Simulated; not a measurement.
# CoI4, PBE: a self-consistent calculation at fixed positions

Program: an electronic-structure code (development build), plane waves with its own PAW datasets. The system is an isolated atom, molecule or cluster in a periodic box.

## Input

Lengths are in Å, energies in eV and positions fractional. Keys for the starting density, mixing and convergence are left out.

```yaml
crystal:
  lattice:
    - [12.491122, 0.0, 0.0]
    - [0.0, 12.157128, 0.0]
    - [0.0, 0.0, 12.291388]
  atoms:
    - { symbol: Co, position: [0.526561689, 0.537670236, 0.467973401] }
    - { symbol: I, position: [0.622181202, 0.356637238, 0.52445722] }
    - { symbol: I, position: [0.347101297, 0.491028026, 0.370840274] }
    - { symbol: I, position: [0.493117635, 0.643362762, 0.647258355] }
    - { symbol: I, position: [0.652898703, 0.626192551, 0.352741645] }
kpoints:
  mp_grid: { grid: [1, 1, 1], shift: [0.0, 0.0, 0.0] }
magnetization:
  spin_polarized: false
scf:
  occupations: { method: fermi_dirac }
  lower_state_search: "off"
hamiltonian:
  pseudopotentials: { kind: paw }
  xc: pbe
basis:
  ecutwfc: 420
```

## Result

- Free energy: -35176.6326 eV per cell, -7035.3265 eV per atom (its zero depends on the PAW datasets)
- Energy extrapolated to zero smearing: -35176.4683 eV per cell
- Valence electrons: 85
- k-points at the start of the run: 1
- Spin: not polarised

Electrons near each atom are the smooth valence density's integral over a sphere (radii in Å: Co 1.39, I 1.40). The spheres may overlap, only waves up to 11 Å⁻¹ are summed, and the values aren't ionic charges.

| Atom | Electrons |
|---|---|
| Co 1 | 16.42 |
| I 2 | 14.99 |
| I 3 | 15.00 |
| I 4 | 15.00 |
| I 5 | 15.05 |

Long-wave Fourier components of the smooth valence density, as its integral over the cell times exp(-iG·r), in electrons:

| h k l | d, Å | Re | Im |
|---|---|---|---|
| 1 0 0 | 12.491 | -63.4 | 13.4 |
| 0 0 1 | 12.291 | -63.5 | -12.7 |
| 0 1 0 | 12.157 | -64.3 | 14.6 |
| 1 0 1 | 8.761 | 48.4 | -9.24 |
| 1 0 -1 | 8.761 | 47.8 | -14.6 |
| 1 1 0 | 8.712 | 46.4 | -18.3 |
| 1 -1 0 | 8.712 | 49.3 | 7.93 |
| 0 1 1 | 8.643 | 49.6 | 8.92 |
| 0 1 -1 | 8.643 | 47.5 | -19.2 |
| 1 1 1 | 7.108 | -34.0 | 14.8 |
| 1 1 -1 | 7.108 | -44.1 | 7.49 |
| 1 -1 1 | 7.108 | -35.6 | -15.2 |
| 1 -1 -1 | 7.108 | -34.3 | 14.8 |
| 2 0 0 | 6.246 | 19.9 | -18.5 |

This state isn't known to be the ground state.
